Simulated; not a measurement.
# Cu2Cl4Ca4O4, r2SCAN: a self-consistent calculation at fixed positions

Program: an electronic-structure code (development build), plane waves with its own PAW datasets. The cell is disordered. It was generated, and needn't be a real material.

## Input

Lengths are in Å, energies in eV and positions fractional. Keys for the starting density, mixing and convergence are left out.

```yaml
crystal:
  lattice:
    - [5.80864, -0.916065, -1.16025]
    - [-0.157194, 5.739595, 0.476526]
    - [1.291817, -0.549303, 6.545407]
  atoms:
    - { symbol: Cu, position: [0.084977, 0.458865, 0.700072] }
    - { symbol: Cu, position: [0.431199, 0.671148, 0.48131] }
    - { symbol: Cl, position: [0.424577, 0.808466, 0.849571] }
    - { symbol: Cl, position: [0.470029, 0.044765, 0.301683] }
    - { symbol: Cl, position: [0.038956, 0.609825, 0.372693] }
    - { symbol: Cl, position: [0.761634, 0.651907, 0.669795] }
    - { symbol: Ca, position: [0.307979, 0.399874, 0.120036] }
    - { symbol: Ca, position: [0.991601, 0.763489, 0.009537] }
    - { symbol: Ca, position: [0.741346, 0.198088, 0.979819] }
    - { symbol: Ca, position: [0.148838, 0.001597, 0.596303] }
    - { symbol: O, position: [0.912964, 0.269695, 0.424446] }
    - { symbol: O, position: [0.592948, 0.778978, 0.107031] }
    - { symbol: O, position: [0.725405, 0.470604, 0.269363] }
    - { symbol: O, position: [0.014136, 0.075473, 0.257925] }
kpoints:
  mp_grid: { grid: [3, 3, 3], shift: [0.5, 0.0, 0.5] }
magnetization:
  spin_polarized: false
scf:
  occupations: { method: methfessel_paxton, width: 0.0255 }
  lower_state_search: "off"
hamiltonian:
  pseudopotentials: { kind: paw }
  xc: r2scan
basis:
  ecutwfc: 500
```

## Result

- Free energy: -27154.8397 eV per cell, -1939.6314 eV per atom (its zero depends on the PAW datasets)
- Energy extrapolated to zero smearing: -27154.8397 eV per cell
- Valence electrons: 130
- k-points at the start of the run: 14
- Spin: not polarised

Electrons near each atom are the smooth valence density's integral over a sphere (radii in Å: Cu 1.40, Cl 1.28, Ca 1.40, O 0.95). The spheres may overlap, only waves up to 11 Å⁻¹ are summed, and the values aren't ionic charges.

| Atom | Electrons |
|---|---|
| Cu 1 | 18.59 |
| Cu 2 | 18.42 |
| Cl 3 | 6.39 |
| Cl 4 | 6.35 |
| Cl 5 | 6.53 |
| Cl 6 | 6.39 |
| Ca 7 | 8.49 |
| Ca 8 | 8.57 |
| Ca 9 | 8.46 |
| Ca 10 | 8.54 |
| O 11 | 5.44 |
| O 12 | 5.55 |
| O 13 | 5.49 |
| O 14 | 5.52 |

Long-wave Fourier components of the smooth valence density, as the integral over the cell of the density times exp(-iG·r), in electrons:

| h k l | d, Å | Re | Im |
|---|---|---|---|
| 0 0 1 | 6.694 | -14.3 | -3.10 |
| 1 0 0 | 5.879 | 8.83 | -10.3 |
| 0 1 0 | 5.651 | -20.6 | 15.0 |
| 1 -1 0 | 4.539 | -11.6 | 22.9 |
| 1 0 1 | 4.438 | 8.48 | 27.1 |
| 1 0 -1 | 4.397 | -8.70 | 0.11 |
| 0 1 -1 | 4.327 | 15.3 | 1.22 |
| 0 1 1 | 4.309 | 5.89 | -16.7 |
| 1 -1 1 | 3.776 | -3.63 | -21.5 |
| 1 -1 -1 | 3.739 | 8.36 | -0.54 |
| 1 1 0 | 3.728 | -0.29 | -13.4 |
| 0 0 2 | 3.347 | 4.42 | -8.81 |
| 1 1 1 | 3.261 | -7.44 | 8.71 |
| 1 1 -1 | 3.252 | -4.72 | 35.2 |

This state isn't known to be the ground state.
